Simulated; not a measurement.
# Sr3As3Na3, PBEsol: a self-consistent calculation at fixed positions

Program: an electronic-structure code (development build), plane waves with its own PAW datasets. The cell is a slab in vacuum. It was generated, and needn't be a real material.

## Input

Lengths are in Å, energies in eV and positions fractional. Keys for the starting density, mixing and convergence are left out.

```yaml
crystal:
  lattice:
    - [8.935202, 0.0, 0.0]
    - [1.131749, 8.844666, 0.0]
    - [0.0, 0.0, 18.73661707]
  atoms:
    - { symbol: Sr, position: [0.496194, 0.530273, 0.51158217] }
    - { symbol: Sr, position: [0.258107, 0.218746, 0.5267191] }
    - { symbol: Sr, position: [0.806633, 0.800192, 0.50780781] }
    - { symbol: As, position: [0.941254, 0.086077, 0.45148815] }
    - { symbol: As, position: [0.147128, 0.569824, 0.54851185] }
    - { symbol: As, position: [0.487301, 0.911013, 0.53838144] }
    - { symbol: Na, position: [0.208883, 0.80803, 0.45441085] }
    - { symbol: Na, position: [0.606697, 0.1699, 0.49085545] }
    - { symbol: Na, position: [0.873013, 0.398126, 0.50528712] }
kpoints:
  mp_grid: { grid: [2, 2, 1], shift: [0.5, 0.0, 0.0] }
magnetization:
  spin_polarized: false
scf:
  occupations: { method: fermi_dirac }
hamiltonian:
  pseudopotentials: { kind: paw }
  xc: pbesol
basis:
  ecutwfc: 420
efield:
  axis: 3
  dipole_correction: true
  amplitude: -0.197
```

## Result

- Free energy: -29342.5396 eV per cell, -3260.2822 eV per atom (its zero depends on the PAW datasets)
- Energy extrapolated to zero smearing: -29342.4008 eV per cell
- Valence electrons: 102
- k-points at the start of the run: 2
- Spin: not polarised

Electrons near each atom are the smooth valence density's integral over a sphere (radii in Å: Sr 1.40, As 1.40, Na 1.40). The spheres may overlap, only waves up to 11 Å⁻¹ are summed, and the values aren't ionic charges.

| Atom | Electrons |
|---|---|
| Sr 1 | 8.00 |
| Sr 2 | 7.98 |
| Sr 3 | 8.01 |
| As 4 | 13.80 |
| As 5 | 13.84 |
| As 6 | 13.90 |
| Na 7 | 8.24 |
| Na 8 | 8.35 |
| Na 9 | 8.28 |

Long-wave Fourier components of the smooth valence density, as its integral over the cell times exp(-iG·r), in electrons:

| h k l | d, Å | Re | Im |
|---|---|---|---|
| 0 0 1 | 18.737 | -98.0 | 3.78 |
| 0 0 2 | 9.368 | 86.9 | -6.94 |
| 1 0 0 | 8.863 | 3.18 | -5.13 |
| 0 1 0 | 8.845 | 7.87 | 3.20 |
| 1 0 1 | 8.012 | 1.65 | -1.17 |
| 1 0 -1 | 8.012 | -6.72 | 9.79 |
| 0 1 1 | 7.998 | -10.5 | -8.99 |
| 0 1 -1 | 7.998 | -4.18 | 3.44 |
| 1 1 0 | 6.700 | 1.68 | 4.62 |
| 1 0 2 | 6.438 | -6.83 | 8.10 |
| 1 0 -2 | 6.438 | 8.37 | -12.1 |
| 0 1 2 | 6.431 | 11.7 | 13.0 |
| 0 1 -2 | 6.431 | 0.12 | -9.80 |
| 1 1 1 | 6.309 | -3.65 | -15.3 |

This state isn't known to be the ground state.
